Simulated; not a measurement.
# HgO2K2, LDA: a self-consistent calculation at fixed positions

Program: an electronic-structure code (development build), plane waves with its own PAW datasets. The cell is a slab in vacuum. It was generated, and needn't be a real material.

## Input

Lengths are in Å, energies in eV and positions fractional. Keys for the starting density, mixing and convergence are left out.

```yaml
crystal:
  lattice:
    - [7.544432, 0.0, 0.0]
    - [-1.019762, -3.794119, 0.0]
    - [0.0, 0.0, 19.42740437]
  atoms:
    - { symbol: Hg, position: [0.072321, 0.033712, 0.49743045] }
    - { symbol: O, position: [0.820652, 0.918117, 0.52403861] }
    - { symbol: O, position: [0.333383, 0.171404, 0.47144845] }
    - { symbol: K, position: [0.459024, 0.748709, 0.56247372] }
    - { symbol: K, position: [0.684937, 0.339779, 0.43752628] }
kpoints:
  mp_grid: { grid: [3, 5, 1], shift: [0.5, 0.0, 0.0] }
magnetization:
  spin_polarized: false
scf:
  occupations: { method: gaussian, width: 0.0286 }
  lower_state_search: "off"
hamiltonian:
  pseudopotentials: { kind: paw }
  xc: lda
efield:
  axis: 3
  dipole_correction: true
basis:
  ecutwfc: 420
```

## Result

- Free energy: -17624.0748 eV per cell, -3524.8150 eV per atom (its zero depends on the PAW datasets)
- Energy extrapolated to zero smearing: -17624.0748 eV per cell
- Valence electrons: 50
- k-points at the start of the run: 8
- Spin: not polarised

Electrons near each atom are the smooth valence density's integral over a sphere (radii in Å: Hg 1.40, O 0.95, K 1.40). The spheres may overlap, only waves up to 11 Å⁻¹ are summed, and the values aren't ionic charges.

| Atom | Electrons |
|---|---|
| Hg 1 | 18.95 |
| O 2 | 5.57 |
| O 3 | 5.53 |
| K 4 | 7.83 |
| K 5 | 7.84 |

Long-wave Fourier components of the smooth valence density, as its integral over the cell times exp(-iG·r), in electrons:

| h k l | d, Å | Re | Im |
|---|---|---|---|
| 0 0 1 | 19.427 | -48.0 | -0.50 |
| 0 0 2 | 9.714 | 42.3 | 0.95 |
| 1 0 0 | 7.286 | 5.35 | -2.64 |
| 1 0 1 | 6.822 | -4.68 | 2.04 |
| 1 0 -1 | 6.822 | -7.49 | 3.89 |
| 0 0 3 | 6.476 | -34.2 | -1.31 |
| 1 0 2 | 5.829 | 5.78 | -2.26 |
| 1 0 -2 | 5.829 | 10.3 | -5.40 |
| 0 0 4 | 4.857 | 25.3 | 1.56 |
| 1 0 3 | 4.840 | -8.48 | 3.23 |
| 1 0 -3 | 4.840 | -12.9 | 6.72 |
| 1 0 4 | 4.041 | 12.1 | -4.68 |
| 1 0 -4 | 4.041 | 14.5 | -7.49 |
| 0 0 5 | 3.885 | -17.0 | -1.69 |

This state isn't known to be the ground state.
